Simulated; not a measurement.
# Cu4TmAs2, a composed functional: a self-consistent calculation at fixed positions

Program: an electronic-structure code (development build), plane waves with its own PAW datasets. The cell is a known structure type with other elements put in, at an estimated volume. It was generated, and needn't be a real material.

## Input

Lengths are in Å, energies in eV and positions fractional. Keys for the starting density, mixing and convergence are left out.

```yaml
crystal:
  lattice:
    - [4.03887633, 0.0, 0.0]
    - [-2.01943767, 3.49777481, 0.0]
    - [-2.01943767, 1.16592494, 7.45207907]
  atoms:
    - { symbol: Cu, position: [0.4378, 0.5622, 0.3134] }
    - { symbol: Cu, position: [0.5622, 0.4378, 0.6866] }
    - { symbol: Cu, position: [0.1435, 0.8565, 0.4305] }
    - { symbol: Cu, position: [0.8565, 0.1435, 0.5695] }
    - { symbol: Tm, position: [0.0, 0.0, 0.0] }
    - { symbol: As, position: [0.2493, 0.7507, 0.7479] }
    - { symbol: As, position: [0.7507, 0.2493, 0.2521] }
kpoints:
  mp_grid: { grid: [5, 5, 3], shift: [0.5, 0.5, 0.0] }
magnetization:
  spin_polarized: false
scf:
  occupations: { method: gaussian, width: 0.0193 }
  lower_state_search: "off"
hamiltonian:
  pseudopotentials: { kind: paw }
  xc: { exchange: rpbe, correlation: pbe }
basis:
  ecutwfc: 420
```

## Result

- Free energy: -49170.5607 eV per cell, -7024.3658 eV per atom (its zero depends on the PAW datasets)
- Energy extrapolated to zero smearing: -49170.5578 eV per cell
- Valence electrons: 129
- k-points at the start of the run: 24
- Spin: not polarised

Electrons near each atom are the smooth valence density's integral over a sphere (radii in Å: Cu 1.40, Tm 1.40, As 1.40). The spheres may overlap, only waves up to 11 Å⁻¹ are summed, and the values aren't ionic charges.

| Atom | Electrons |
|---|---|
| Cu 1 | 18.90 |
| Cu 2 | 18.90 |
| Cu 3 | 18.86 |
| Cu 4 | 18.86 |
| Tm 5 | 20.83 |
| As 6 | 14.39 |
| As 7 | 14.39 |

Long-wave Fourier components of the smooth valence density, as its integral over the cell times exp(-iG·r), in electrons:

| h k l | d, Å | Re | Im |
|---|---|---|---|
| 0 0 1 | 7.452 | -25.9 | 0.00 |
| 0 0 2 | 3.726 | -6.97 | 0.00 |
| 0 1 0 | 3.456 | 7.69 | 0.00 |
| 1 -1 -1 | 3.456 | 7.69 | 0.00 |
| 1 0 0 | 3.456 | 7.69 | 0.00 |
| 0 1 1 | 3.338 | 9.82 | 0.00 |
| 1 0 -1 | 3.338 | 9.82 | 0.00 |
| 1 -1 0 | 3.338 | 9.83 | 0.00 |
| 0 1 -1 | 2.965 | 9.97 | 0.00 |
| 1 -1 -2 | 2.965 | 9.96 | 0.00 |
| 1 0 1 | 2.965 | 9.97 | 0.00 |
| 0 1 2 | 2.755 | 20.2 | 0.00 |
| 1 0 -2 | 2.755 | 20.2 | 0.00 |
| 1 -1 1 | 2.755 | 20.2 | 0.00 |

This state isn't known to be the ground state.
